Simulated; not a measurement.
# Ag2Ni2O6, r2SCAN +U: a self-consistent calculation at fixed positions

Program: an electronic-structure code (development build), plane waves with its own PAW datasets. The cell is a known structure type with other elements put in, at an estimated volume. It was generated, and needn't be a real material.

## Input

Lengths are in Å, energies in eV and positions fractional. Keys for the starting density, mixing and convergence are left out.

```yaml
crystal:
  lattice:
    - [3.69496658, 0.0, 0.0]
    - [0.0, 7.38993316, 0.0]
    - [0.0, 0.0, 3.69496658]
  atoms:
    - { symbol: Ag, position: [0.5, 0.25, 0.5] }
    - { symbol: Ag, position: [0.5, 0.75, 0.5] }
    - { symbol: Ni, position: [0.0, 0.0, 0.0] }
    - { symbol: Ni, position: [0.0, 0.5, 0.0] }
    - { symbol: O, position: [0.0, 0.25, 0.0] }
    - { symbol: O, position: [0.0, 0.75, 0.0] }
    - { symbol: O, position: [0.5, 0.0, 0.0] }
    - { symbol: O, position: [0.5, 0.5, 0.0] }
    - { symbol: O, position: [0.0, 0.0, 0.5] }
    - { symbol: O, position: [0.0, 0.5, 0.5] }
kpoints:
  mp_grid: { grid: [5, 3, 5], shift: [0.0, 0.0, 0.0] }
magnetization:
  spin_polarized: true
scf:
  occupations: { method: fermi_dirac }
hamiltonian:
  pseudopotentials: { kind: paw }
  xc: r2scan
  hubbard:
    projectors: all-electron-ortho-atomic
    sites: [{ species: Ni, l: d, u_eff: 6.29 }]
basis:
  ecutwfc: 500
```

## Result

- Free energy: -30291.6289 eV per cell, -3029.1629 eV per atom (its zero depends on the PAW datasets)
- Energy extrapolated to zero smearing: -30291.5321 eV per cell
- Valence electrons: 110
- k-points at the start of the run: 12
- Spin: collinear
- Total spin moment of the cell: about -2.0 μB

Electrons near each atom are the smooth valence density's integral over a sphere (radii in Å: Ag 1.40, Ni 1.38, O 0.95). The spheres may overlap, only waves up to 11 Å⁻¹ are summed, and the values aren't ionic charges. The spin moments are the program's own, from other spheres that don't overlap.

| Atom | Electrons | Spin moment, μB |
|---|---|---|
| Ag 1 | 17.71 | -0.34 |
| Ag 2 | 17.71 | -0.34 |
| Ni 3 | 19.26 | 1.29 |
| Ni 4 | 19.26 | 1.29 |
| O 5 | 5.61 | -0.64 |
| O 6 | 5.61 | -0.64 |
| O 7 | 5.61 | -0.64 |
| O 8 | 5.61 | -0.64 |
| O 9 | 5.61 | -0.64 |
| O 10 | 5.61 | -0.64 |

Long-wave Fourier components of the smooth valence density, as its integral over the cell times exp(-iG·r), in electrons:

| h k l | d, Å | Re | Im |
|---|---|---|---|
| 0 0 1 | 3.695 | 10.4 | 0.00 |
| 0 2 0 | 3.695 | 10.4 | 0.00 |
| 1 0 0 | 3.695 | 10.4 | 0.00 |
| 0 2 1 | 2.613 | 39.6 | 0.00 |
| 0 2 -1 | 2.613 | 39.6 | 0.00 |
| 1 0 1 | 2.613 | 39.6 | 0.00 |
| 1 0 -1 | 2.613 | 39.6 | 0.00 |
| 1 2 0 | 2.613 | 39.6 | 0.00 |
| 1 -2 0 | 2.613 | 39.6 | 0.00 |
| 1 2 1 | 2.133 | -15.9 | 0.00 |
| 1 2 -1 | 2.133 | -15.9 | 0.00 |
| 1 -2 1 | 2.133 | -15.9 | 0.00 |
| 1 -2 -1 | 2.133 | -15.9 | 0.00 |
| 0 0 2 | 1.847 | 50.5 | 0.00 |

This state isn't known to be the ground state.
